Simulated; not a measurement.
# LiAl, r2SCAN: a self-consistent calculation at fixed positions

Program: an electronic-structure code (development build), plane waves with its own PAW datasets. The cell is a known structure type with other elements put in, then strained and with its atoms displaced. It was generated, and needn't be a real material.

## Input

Lengths are in Å, energies in eV and positions fractional. Keys for the starting density, mixing and convergence are left out.

```yaml
crystal:
  lattice:
    - [0.010767, 2.308256, 2.233301]
    - [2.368825, -0.068458, 2.312526]
    - [2.244745, 2.2634, 0.055622]
  atoms:
    - { symbol: Li, position: [0.001986, 0.026889, 0.961031] }
    - { symbol: Al, position: [0.543572, 0.479773, 0.507285] }
kpoints:
  mp_grid: { grid: [7, 7, 7], shift: [0.5, 0.5, 0.5] }
magnetization:
  spin_polarized: false
scf:
  occupations: { method: gaussian, width: 0.0163 }
  lower_state_search: "off"
hamiltonian:
  pseudopotentials: { kind: paw }
  xc: r2scan
basis:
  ecutwfc: 500
```

## Result

- Free energy: -743.6690 eV per cell, -371.8345 eV per atom (its zero depends on the PAW datasets)
- Energy extrapolated to zero smearing: -743.6690 eV per cell
- Valence electrons: 6
- k-points at the start of the run: 172
- Spin: not polarised

Electrons near each atom are the smooth valence density's integral over a sphere (radii in Å: Li 1.40, Al 1.40). The spheres may overlap, only waves up to 11 Å⁻¹ are summed, and the values aren't ionic charges.

| Atom | Electrons |
|---|---|
| Li 1 | 3.69 |
| Al 2 | 2.20 |

Long-wave Fourier components of the smooth valence density, as the integral over the cell of the density times exp(-iG·r), in electrons:

| h k l | d, Å | Re | Im |
|---|---|---|---|
| 0 1 0 | 2.746 | 1.47 | -0.34 |
| 1 1 1 | 2.642 | 1.53 | 0.15 |
| 1 0 0 | 2.620 | 1.54 | 0.04 |
| 0 0 1 | 2.555 | 1.49 | 0.42 |
| 1 0 1 | 2.318 | 1.50 | 0.36 |
| 0 1 1 | 2.296 | 1.51 | 0.12 |
| 1 1 0 | 2.242 | 1.43 | -0.26 |
| 1 -1 0 | 1.672 | 1.19 | 0.26 |
| 1 2 1 | 1.654 | 1.18 | -0.13 |
| 0 1 -1 | 1.618 | 1.07 | -0.54 |
| 2 1 1 | 1.605 | 1.18 | 0.12 |
| 1 1 2 | 1.593 | 1.11 | 0.42 |
| 1 0 -1 | 1.559 | 1.11 | -0.30 |
| 0 2 1 | 1.427 | 1.26 | -0.09 |

This state isn't known to be the ground state.
